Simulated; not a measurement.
# MnAg, HSE06: a self-consistent calculation at fixed positions

Program: an electronic-structure code (development build), plane waves with its own PAW datasets. The cell is a known structure type with other elements put in, then strained and with its atoms displaced. It was generated, and needn't be a real material.

## Input

Lengths are in Å, energies in eV and positions fractional. Keys for the starting density, mixing and convergence are left out.

```yaml
crystal:
  lattice:
    - [3.269279, 0.016959, -0.032232]
    - [0.016959, 3.24334, 0.022248]
    - [-0.032232, 0.022248, 3.268702]
  atoms:
    - { symbol: Mn, position: [0.4826, 0.527265, 0.476578] }
    - { symbol: Ag, position: [0.015268, 0.964043, 0.04656] }
kpoints:
  mp_grid: { grid: [4, 4, 4], shift: [0, 0, 0] }
magnetization:
  spin_polarized: false
scf:
  occupations: { method: gaussian, width: 0.0175 }
hamiltonian:
  pseudopotentials: { kind: paw }
  xc: hse06
basis:
  ecutwfc: 420
```

## Result

The hybrid ran on the mesh above. Its free energy and density were then corrected to a 6×6×6 mesh, by adding the change that a PBE run showed between the two meshes.

- Free energy: -11487.4207 eV per cell, -5743.7103 eV per atom (its zero depends on the PAW datasets)
- Valence electrons: 34
- k-points at the start of the run: 36
- Spin: not polarised

Electrons near each atom are the smooth valence density's integral over a sphere (radii in Å: Mn 1.40, Ag 1.40). The spheres may overlap, only waves up to 11 Å⁻¹ are summed, and the values aren't ionic charges.

| Atom | Electrons |
|---|---|
| Mn 1 | 14.10 |
| Ag 2 | 18.19 |

Long-wave Fourier components of the smooth valence density, as its integral over the cell times exp(-iG·r), in electrons:

| h k l | d, Å | Re | Im |
|---|---|---|---|
| 1 0 0 | 3.269 | 2.53 | -2.47 |
| 0 0 1 | 3.268 | 2.07 | -5.49 |
| 0 1 0 | 3.243 | 2.32 | 4.86 |
| 1 0 -1 | 2.334 | 18.5 | 1.64 |
| 0 1 1 | 2.318 | 18.6 | -0.87 |
| 1 1 0 | 2.314 | 18.5 | 0.76 |
| 1 -1 0 | 2.290 | 17.5 | -0.77 |
| 1 0 1 | 2.288 | 17.3 | -1.58 |
| 0 1 -1 | 2.286 | 16.6 | 2.22 |
| 1 -1 -1 | 1.897 | 0.71 | -1.16 |
| 1 1 -1 | 1.893 | 0.19 | 4.61 |
| 1 1 1 | 1.885 | 0.55 | -1.83 |
| 1 -1 1 | 1.855 | -0.30 | -7.24 |
| 2 0 0 | 1.634 | 11.9 | 0.16 |

A later search on this cell and these settings reached a state 90 meV per atom lower, so the state above isn't the ground state.
